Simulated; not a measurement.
# Pr2Co2AlC, PBE: a self-consistent calculation at fixed positions

Program: an electronic-structure code (development build), plane waves with its own PAW datasets. The cell is strained, with displaced atoms. It was generated, and needn't be a real material.

## Input

Lengths are in Å, energies in eV and positions fractional. Keys for the starting density, mixing and convergence are left out.

```yaml
crystal:
  lattice:
    - [-2.05328, 3.048011, 4.393526]
    - [4.071104, -0.021271, -0.001846]
    - [2.021777, 3.011138, -4.382738]
  atoms:
    - { symbol: Pr, position: [0.189878, 0.682464, 0.817685] }
    - { symbol: Pr, position: [0.810445, 0.326999, 0.178603] }
    - { symbol: Co, position: [0.289488, 0.002453, 0.290436] }
    - { symbol: Co, position: [0.697867, 0.998345, 0.707053] }
    - { symbol: Al, position: [0.500374, 0.504991, 0.504263] }
    - { symbol: C, position: [0.996057, 0.991933, 0.992229] }
kpoints:
  mp_grid: { grid: [4, 5, 4], shift: [0.0, 0.5, 0.5] }
magnetization:
  spin_polarized: false
scf:
  occupations: { method: fermi_dirac }
  lower_state_search: "off"
hamiltonian:
  pseudopotentials: { kind: paw }
  xc: pbe
basis:
  ecutwfc: 420
```

## Result

- Free energy: -24911.0087 eV per cell, -4151.8348 eV per atom (its zero depends on the PAW datasets)
- Energy extrapolated to zero smearing: -24910.5573 eV per cell
- Valence electrons: 67
- k-points at the start of the run: 40
- Spin: not polarised

Electrons near each atom are the smooth valence density's integral over a sphere (radii in Å: Pr 1.40, Co 1.39, Al 1.40, C 1.06). The spheres may overlap, only waves up to 11 Å⁻¹ are summed, and the values aren't ionic charges.

| Atom | Electrons |
|---|---|
| Pr 1 | 10.47 |
| Pr 2 | 10.47 |
| Co 3 | 17.19 |
| Co 4 | 17.26 |
| Al 5 | 2.37 |
| C 6 | 4.00 |

Long-wave Fourier components of the smooth valence density, as its integral over the cell times exp(-iG·r), in electrons:

| h k l | d, Å | Re | Im |
|---|---|---|---|
| 1 0 0 | 4.994 | -0.15 | -0.26 |
| 0 0 1 | 4.978 | 1.59 | 0.24 |
| 1 0 -1 | 4.387 | 22.5 | 1.05 |
| 1 -1 -1 | 3.694 | 24.4 | 0.59 |
| 0 1 0 | 3.692 | 23.2 | 0.31 |
| 1 -1 0 | 3.396 | -16.9 | -0.73 |
| 0 1 1 | 3.363 | -16.8 | 0.42 |
| 1 0 1 | 3.029 | -7.31 | -0.76 |
| 2 -1 -1 | 2.689 | 2.32 | -0.50 |
| 0 1 -1 | 2.682 | 2.42 | -0.18 |
| 1 1 0 | 2.671 | 1.60 | -0.30 |
| 1 -1 -2 | 2.667 | 3.00 | -0.35 |
| 2 0 -1 | 2.638 | -13.9 | -0.41 |
| 1 0 -2 | 2.630 | -12.3 | -0.08 |

This state isn't known to be the ground state.
